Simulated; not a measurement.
# Be2Se2, PBE: a self-consistent calculation at fixed positions

Program: an electronic-structure code (development build), plane waves with its own PAW datasets. The cell is strained, with displaced atoms. It was generated, and needn't be a real material.

## Input

Lengths are in Å, energies in eV and positions fractional. Keys for the starting density, mixing and convergence are left out.

```yaml
crystal:
  lattice:
    - [-2.569984, 5.13378, 2.610909]
    - [2.582671, 0.025925, 2.571746]
    - [2.60954, 2.58714, -0.000944]
  atoms:
    - { symbol: Be, position: [0.014176, 0.969306, 0.01516] }
    - { symbol: Be, position: [0.499677, 0.501147, 0.987422] }
    - { symbol: Se, position: [0.103572, 0.36346, 0.260616] }
    - { symbol: Se, position: [0.61709, 0.860485, 0.245785] }
kpoints:
  mp_grid: { grid: [3, 6, 6], shift: [0.0, 0.5, 0.0] }
magnetization:
  spin_polarized: false
scf:
  occupations: { method: gaussian, width: 0.2544 }
  lower_state_search: "off"
hamiltonian:
  pseudopotentials: { kind: paw }
  xc: pbe
basis:
  ecutwfc: 420
```

## Result

- Free energy: -11126.6555 eV per cell, -2781.6639 eV per atom (its zero depends on the PAW datasets)
- Energy extrapolated to zero smearing: -11126.6555 eV per cell
- Valence electrons: 36
- k-points at the start of the run: 54
- Spin: not polarised

Electrons near each atom are the smooth valence density's integral over a sphere (radii in Å: Be 1.31, Se 1.40). The spheres may overlap, only waves up to 11 Å⁻¹ are summed, and the values aren't ionic charges.

| Atom | Electrons |
|---|---|
| Be 1 | 2.23 |
| Be 2 | 2.07 |
| Se 3 | 15.27 |
| Se 4 | 15.22 |

Long-wave Fourier components of the smooth valence density, as its integral over the cell times exp(-iG·r), in electrons:

| h k l | d, Å | Re | Im |
|---|---|---|---|
| 1 0 0 | 5.967 | 0.75 | 0.82 |
| 0 1 1 | 3.130 | 0.83 | 0.95 |
| 1 0 1 | 3.111 | -0.06 | -0.09 |
| 0 1 0 | 3.097 | -0.18 | 0.25 |
| 0 0 1 | 2.994 | 0.65 | -21.8 |
| 1 1 1 | 2.993 | -2.26 | 21.6 |
| 2 0 0 | 2.983 | 5.05 | -21.4 |
| 1 -1 0 | 2.953 | 0.80 | 21.5 |
| 1 -1 -1 | 2.593 | -18.9 | -0.70 |
| 1 1 0 | 2.582 | -18.6 | -3.35 |
| 2 0 1 | 2.570 | -18.6 | -3.28 |
| 1 0 -1 | 2.385 | -1.23 | 1.07 |
| 2 1 1 | 2.375 | -0.42 | 0.26 |
| 2 -1 0 | 2.349 | -1.33 | 1.00 |

This state isn't known to be the ground state.
